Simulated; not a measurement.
# Ce2Pd6B2, PBE: a self-consistent calculation at fixed positions

Program: an electronic-structure code (development build), plane waves with its own PAW datasets. The cell is strained, with displaced atoms. It was generated, and needn't be a real material.

## Input

Lengths are in Å, energies in eV and positions fractional. Keys for the starting density, mixing and convergence are left out.

```yaml
crystal:
  lattice:
    - [4.258241, 0.031972, -4.178565]
    - [0.046068, 4.123151, 0.014096]
    - [4.278942, 0.060164, 4.199266]
  atoms:
    - { symbol: Ce, position: [0.017491, 0.994582, 0.993815] }
    - { symbol: Ce, position: [0.499702, 0.054399, 0.503686] }
    - { symbol: Pd, position: [0.256764, 0.555938, 0.74535] }
    - { symbol: Pd, position: [0.78968, 0.522335, 0.231826] }
    - { symbol: Pd, position: [0.040517, 0.076153, 0.519804] }
    - { symbol: Pd, position: [0.492171, 0.02302, 0.966626] }
    - { symbol: Pd, position: [0.255075, 0.477465, 0.242456] }
    - { symbol: Pd, position: [0.746558, 0.444821, 0.762969] }
    - { symbol: B, position: [0.96757, 0.520727, 0.536641] }
    - { symbol: B, position: [0.481582, 0.442989, 0.997168] }
kpoints:
  mp_grid: { grid: [3, 5, 3], shift: [0.0, 0.5, 0.0] }
magnetization:
  spin_polarized: false
scf:
  occupations: { method: fermi_dirac, width: 0.0186 }
  lower_state_search: "off"
hamiltonian:
  pseudopotentials: { kind: paw }
  xc: pbe
basis:
  ecutwfc: 420
```

## Result

- Free energy: -55301.2931 eV per cell, -5530.1293 eV per atom (its zero depends on the PAW datasets)
- Energy extrapolated to zero smearing: -55301.2875 eV per cell
- Valence electrons: 138
- k-points at the start of the run: 23
- Spin: not polarised

Electrons near each atom are the smooth valence density's integral over a sphere (radii in Å: Ce 1.40, Pd 1.40, B 1.15). The spheres may overlap, only waves up to 11 Å⁻¹ are summed, and the values aren't ionic charges.

| Atom | Electrons |
|---|---|
| Ce 1 | 9.56 |
| Ce 2 | 9.54 |
| Pd 3 | 17.76 |
| Pd 4 | 17.53 |
| Pd 5 | 17.82 |
| Pd 6 | 17.93 |
| Pd 7 | 17.68 |
| Pd 8 | 17.92 |
| B 9 | 3.52 |
| B 10 | 3.84 |

Long-wave Fourier components of the smooth valence density, as its integral over the cell times exp(-iG·r), in electrons:

| h k l | d, Å | Re | Im |
|---|---|---|---|
| 0 0 1 | 5.993 | 3.25 | 6.57 |
| 1 0 0 | 5.965 | 1.85 | -6.09 |
| 1 0 1 | 4.268 | -17.0 | -0.75 |
| 1 0 -1 | 4.189 | -17.0 | 8.61 |
| 0 1 0 | 4.122 | -18.3 | -11.1 |
| 0 1 1 | 3.429 | -0.16 | 10.2 |
| 1 1 0 | 3.408 | 0.14 | -4.50 |
| 1 -1 0 | 3.375 | -6.84 | -3.34 |
| 0 1 -1 | 3.365 | -2.19 | -0.39 |
| 1 1 1 | 2.998 | -7.21 | 18.7 |
| 0 0 2 | 2.997 | -12.5 | -1.17 |
| 2 0 0 | 2.982 | -11.8 | 2.28 |
| 1 -1 -1 | 2.948 | -11.5 | 3.40 |
| 1 -1 1 | 2.933 | -11.1 | -14.8 |

This state isn't known to be the ground state.
